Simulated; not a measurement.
# Cu2S2, a composed functional: a self-consistent calculation at fixed positions

Program: an electronic-structure code (development build), plane waves with its own PAW datasets. The cell is a known structure type with other elements put in, then strained and with its atoms displaced. It was generated, and needn't be a real material.

## Input

Lengths are in Å, energies in eV and positions fractional. Keys for the starting density, mixing and convergence are left out.

```yaml
crystal:
  lattice:
    - [3.583976, -0.028976, -0.016243]
    - [-1.817081, 3.144532, -0.004166]
    - [-0.012351, -2.112094, 6.407731]
  atoms:
    - { symbol: Cu, position: [0.154227, 0.275796, 0.438375], spin: 1.0 }
    - { symbol: Cu, position: [0.986887, 0.976283, 0.998964], spin: 1.0 }
    - { symbol: S, position: [0.259965, 0.5312, 0.796096] }
    - { symbol: S, position: [0.749367, 0.496256, 0.22791] }
kpoints:
  mp_grid: { grid: [4, 4, 2], shift: [0, 0, 0] }
magnetization:
  spin_polarized: true
scf:
  occupations: { method: gaussian, width: 0.012 }
hamiltonian:
  pseudopotentials: { kind: paw }
  xc: { exchange: pbesol, correlation: pbesol, exx: { coeff: 0.165 } }
basis:
  ecutwfc: 420
```

## Result

The hybrid ran on the mesh above. Its free energy and density were then corrected to a 6×6×3 mesh, by adding the change that a PBEsol run showed between the two meshes.

- Free energy: -14966.9685 eV per cell, -3741.7421 eV per atom (its zero depends on the PAW datasets)
- Valence electrons: 50
- k-points at the start of the run: 20
- Spin: collinear
- Total spin moment of the cell: about 0.4 μB

Electrons near each atom are the smooth valence density's integral over a sphere (radii in Å: Cu 1.40, S 1.32). The spheres may overlap, only waves up to 11 Å⁻¹ are summed, and the values aren't ionic charges. The spin moments are the program's own, from other spheres that don't overlap.

| Atom | Electrons | Spin moment, μB |
|---|---|---|
| Cu 1 | 18.44 | 0.08 |
| Cu 2 | 18.49 | 0.23 |
| S 3 | 5.20 | 0.21 |
| S 4 | 5.26 | 0.15 |

Long-wave Fourier components of the smooth valence density, as the integral over the cell of the density times exp(-iG·r), in electrons:

| h k l | d, Å | Re | Im |
|---|---|---|---|
| 0 0 1 | 6.399 | 3.41 | -6.70 |
| 0 0 2 | 3.200 | 20.5 | 11.4 |
| 1 -1 0 | 3.093 | 24.9 | 9.17 |
| 0 1 -1 | 3.093 | 21.7 | 14.6 |
| 1 0 0 | 3.044 | 22.7 | -10.8 |
| 1 -1 1 | 2.974 | 3.53 | -14.0 |
| 0 1 0 | 2.969 | 6.99 | -11.7 |
| 1 0 -1 | 2.950 | 6.38 | 15.0 |
| 0 1 -2 | 2.631 | 6.19 | -6.00 |
| 1 -1 -1 | 2.628 | 4.55 | -5.53 |
| 1 0 1 | 2.583 | 5.73 | 8.26 |
| 1 -1 2 | 2.422 | 12.3 | 12.4 |
| 1 0 -2 | 2.421 | 9.51 | -12.1 |
| 0 1 1 | 2.416 | 8.91 | 14.9 |

This state isn't known to be the ground state. The atoms' spin moments are those before the correction to the finer mesh.
